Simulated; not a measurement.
# Hg4Ba4S8, r2SCAN: a self-consistent calculation at fixed positions

Program: an electronic-structure code (development build), plane waves with its own PAW datasets. The cell is strained, with displaced atoms. It was generated, and needn't be a real material.

## Input

Lengths are in Å, energies in eV and positions fractional. Keys for the starting density, mixing and convergence are left out.

```yaml
crystal:
  lattice:
    - [4.079418, 0.133993, 0.073913]
    - [0.457839, 13.776358, 0.182927]
    - [0.128564, 0.09312, 7.080211]
  atoms:
    - { symbol: Hg, position: [0.008728, 0.359381, 0.5605] }
    - { symbol: Hg, position: [0.027847, 0.637327, 0.093881] }
    - { symbol: Hg, position: [0.922229, 0.126369, 0.234464] }
    - { symbol: Hg, position: [0.985474, 0.848511, 0.74312] }
    - { symbol: Ba, position: [0.450291, 0.379645, 0.088897] }
    - { symbol: Ba, position: [0.490536, 0.608104, 0.568185] }
    - { symbol: Ba, position: [0.546323, 0.109199, 0.741486] }
    - { symbol: Ba, position: [0.525667, 0.884458, 0.256491] }
    - { symbol: S, position: [0.012137, 0.501167, 0.270067] }
    - { symbol: S, position: [0.972222, 0.468717, 0.774869] }
    - { symbol: S, position: [0.991715, 0.229359, 0.99487] }
    - { symbol: S, position: [0.973347, 0.761247, 0.460092] }
    - { symbol: S, position: [0.543102, 0.280349, 0.481114] }
    - { symbol: S, position: [0.517266, 0.707104, 0.992039] }
    - { symbol: S, position: [0.003892, 0.035593, 0.452538] }
    - { symbol: S, position: [0.049819, 0.947302, 0.991671] }
kpoints:
  mp_grid: { grid: [5, 2, 3], shift: [0.5, 0.5, 0.0] }
magnetization:
  spin_polarized: false
scf:
  occupations: { method: fermi_dirac, width: 0.0188 }
  lower_state_search: "off"
hamiltonian:
  pseudopotentials: { kind: paw }
  xc: r2scan
basis:
  ecutwfc: 500
```

## Result

- Free energy: -86432.4458 eV per cell, -5402.0279 eV per atom (its zero depends on the PAW datasets)
- Energy extrapolated to zero smearing: -86432.4458 eV per cell
- Valence electrons: 168
- k-points at the start of the run: 15
- Spin: not polarised

Electrons near each atom are the smooth valence density's integral over a sphere (radii in Å: Hg 1.40, Ba 1.40, S 1.32). The spheres may overlap, only waves up to 11 Å⁻¹ are summed, and the values aren't ionic charges.

| Atom | Electrons |
|---|---|
| Hg 1 | 18.98 |
| Hg 2 | 18.92 |
| Hg 3 | 19.20 |
| Hg 4 | 18.70 |
| Ba 5 | 7.46 |
| Ba 6 | 7.38 |
| Ba 7 | 7.39 |
| Ba 8 | 7.46 |
| S 9 | 5.63 |
| S 10 | 5.62 |
| S 11 | 5.59 |
| S 12 | 5.50 |
| S 13 | 5.53 |
| S 14 | 5.49 |
| S 15 | 6.00 |
| S 16 | 5.50 |

Long-wave Fourier components of the smooth valence density, as the integral over the cell of the density times exp(-iG·r), in electrons:

| h k l | d, Å | Re | Im |
|---|---|---|---|
| 0 1 0 | 13.751 | -1.86 | 0.85 |
| 0 0 1 | 7.075 | -1.39 | -7.02 |
| 0 2 0 | 6.875 | -8.51 | 0.81 |
| 0 1 1 | 6.355 | -6.57 | 15.5 |
| 0 1 -1 | 6.229 | 9.73 | 16.2 |
| 0 2 1 | 4.993 | -30.4 | -24.6 |
| 0 2 -1 | 4.871 | 30.5 | -16.3 |
| 0 3 0 | 4.584 | 1.64 | -6.18 |
| 1 0 0 | 4.071 | 53.6 | 6.94 |
| 1 1 0 | 3.975 | 6.37 | 11.1 |
| 0 3 1 | 3.891 | -3.80 | 4.92 |
| 1 -1 0 | 3.836 | -4.43 | 7.29 |
| 0 3 -1 | 3.804 | -0.03 | 16.7 |
| 1 2 0 | 3.608 | 5.21 | 0.37 |

This state isn't known to be the ground state.
